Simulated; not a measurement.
# CuCrS2, PBE +U: a self-consistent calculation at fixed positions

Program: an electronic-structure code (development build), plane waves with its own PAW datasets. The cell is a known structure type with other elements put in, then strained and with its atoms displaced. It was generated, and needn't be a real material.

## Input

Lengths are in Å, energies in eV and positions fractional. Keys for the starting density, mixing and convergence are left out.

```yaml
crystal:
  lattice:
    - [1.677123, 2.93601, 0.075404]
    - [-1.730227, 2.96667, 0.070432]
    - [0.027257, -1.805734, 6.542591]
  atoms:
    - { symbol: Cu, position: [0.143668, 0.187172, 0.445962], spin: 1.0 }
    - { symbol: Cr, position: [0.99733, 0.004655, 0.993631], spin: 3.0 }
    - { symbol: S, position: [0.269259, 0.266738, 0.781313], spin: 0.0 }
    - { symbol: S, position: [0.718104, 0.751089, 0.172786], spin: 0.0 }
kpoints:
  mp_grid: { grid: [6, 6, 3], shift: [0.5, 0.5, 0.5] }
magnetization:
  spin_polarized: true
scf:
  occupations: { method: cold, width: 0.057 }
hamiltonian:
  pseudopotentials: { kind: paw }
  xc: pbe
  hubbard:
    projectors: all-electron-ortho-atomic
    sites:
      - { species: Cr, l: d, u_eff: 4.2 }
      - { species: Cu, l: d, u_eff: 4.95 }
      - { species: S, l: p, u_eff: 0.0 }
    v: [{ species: [Cr, S], l: [d, p], v: 0.6, r_cut: 2.65 }]
basis:
  ecutwfc: 420
```

## Result

- Free energy: -11806.1049 eV per cell, -2951.5262 eV per atom (its zero depends on the PAW datasets)
- Energy extrapolated to zero smearing: -11806.1049 eV per cell
- Valence electrons: 45
- k-points at the start of the run: 54
- Spin: collinear
- Total spin moment of the cell: about 3.0 μB

Electrons near each atom are the smooth valence density's integral over a sphere (radii in Å: Cu 1.40, Cr 1.40, S 1.32). The spheres may overlap, only waves up to 11 Å⁻¹ are summed, and the values aren't ionic charges. The spin moments are the program's own, from other spheres that don't overlap.

| Atom | Electrons | Spin moment, μB |
|---|---|---|
| Cu 1 | 18.33 | 0.00 |
| Cr 2 | 13.67 | 2.68 |
| S 3 | 5.49 | -0.10 |
| S 4 | 5.60 | -0.06 |

Long-wave Fourier components of the smooth valence density, as the integral over the cell of the density times exp(-iG·r), in electrons:

| h k l | d, Å | Re | Im |
|---|---|---|---|
| 0 0 1 | 6.585 | -0.81 | -4.88 |
| 0 0 2 | 3.293 | 17.1 | 8.95 |
| 0 1 0 | 2.950 | 14.6 | -13.6 |
| 1 0 0 | 2.907 | 17.3 | -11.2 |
| 1 1 -1 | 2.895 | 19.3 | 9.11 |
| 1 1 0 | 2.864 | -2.65 | -12.5 |
| 0 1 -1 | 2.830 | 3.73 | 14.5 |
| 1 0 -1 | 2.786 | -0.16 | 13.6 |
| 0 1 1 | 2.572 | 2.87 | 10.5 |
| 1 0 1 | 2.549 | 0.16 | 8.28 |
| 1 1 -2 | 2.478 | -1.26 | -6.64 |
| 1 1 1 | 2.421 | 8.45 | 12.9 |
| 0 1 -2 | 2.351 | 2.41 | -12.5 |
| 1 0 -2 | 2.322 | 6.09 | -12.9 |

This state isn't known to be the ground state.
